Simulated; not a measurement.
# AgBr, PBE: a self-consistent calculation at fixed positions

Program: an electronic-structure code (development build), plane waves with its own PAW datasets. The cell matches entry 9011682 of the Crystallography Open Database, at 1.015 times its volume per atom.

## Input

Lengths are in Å, energies in eV and positions fractional. Keys for the starting density, mixing and convergence are left out.

```yaml
crystal:
  lattice:
    - [0.0, 2.900375, 2.900375]
    - [2.900375, 0.0, 2.900375]
    - [2.900375, 2.900375, 0.0]
  atoms:
    - { symbol: Ag, position: [0.5, 0.5, 0.5] }
    - { symbol: Br, position: [0.0, 0.0, 0.0] }
kpoints:
  mp_grid: { grid: [5, 5, 5], shift: [0.0, 0.0, 0.0] }
magnetization:
  spin_polarized: false
scf:
  occupations: { method: fermi_dirac }
  lower_state_search: "off"
hamiltonian:
  pseudopotentials: { kind: paw }
  xc: pbe
basis:
  ecutwfc: 420
```

## Result

- Free energy: -10374.3595 eV per cell, -5187.1797 eV per atom (its zero depends on the PAW datasets)
- Energy extrapolated to zero smearing: -10374.3587 eV per cell
- Valence electrons: 26
- k-points at the start of the run: 10
- Spin: not polarised

Electrons near each atom are the smooth valence density's integral over a sphere (radii in Å: Ag 1.40, Br 1.40). The spheres may overlap, only waves up to 11 Å⁻¹ are summed, and the values aren't ionic charges.

| Atom | Electrons |
|---|---|
| Ag 1 | 17.86 |
| Br 2 | 6.06 |

Long-wave Fourier components of the smooth valence density, as its integral over the cell times exp(-iG·r), in electrons:

| h k l | d, Å | Re | Im |
|---|---|---|---|
| 0 1 0 | 3.349 | -10.2 | 0.00 |
| 1 0 0 | 3.349 | -10.2 | 0.00 |
| 0 0 1 | 3.349 | -10.2 | 0.00 |
| 1 1 1 | 3.349 | -10.2 | 0.00 |
| 0 1 1 | 2.900 | 15.0 | 0.00 |
| 1 0 1 | 2.900 | 15.0 | 0.00 |
| 1 1 0 | 2.900 | 15.0 | 0.00 |
| 0 1 -1 | 2.051 | 9.61 | 0.00 |
| 1 0 -1 | 2.051 | 9.61 | 0.00 |
| 1 1 2 | 2.051 | 9.61 | 0.00 |
| 1 2 1 | 2.051 | 9.61 | 0.00 |
| 1 -1 0 | 2.051 | 9.61 | 0.00 |
| 2 1 1 | 2.051 | 9.61 | 0.00 |
| 0 2 1 | 1.749 | -6.65 | 0.00 |

This state isn't known to be the ground state.
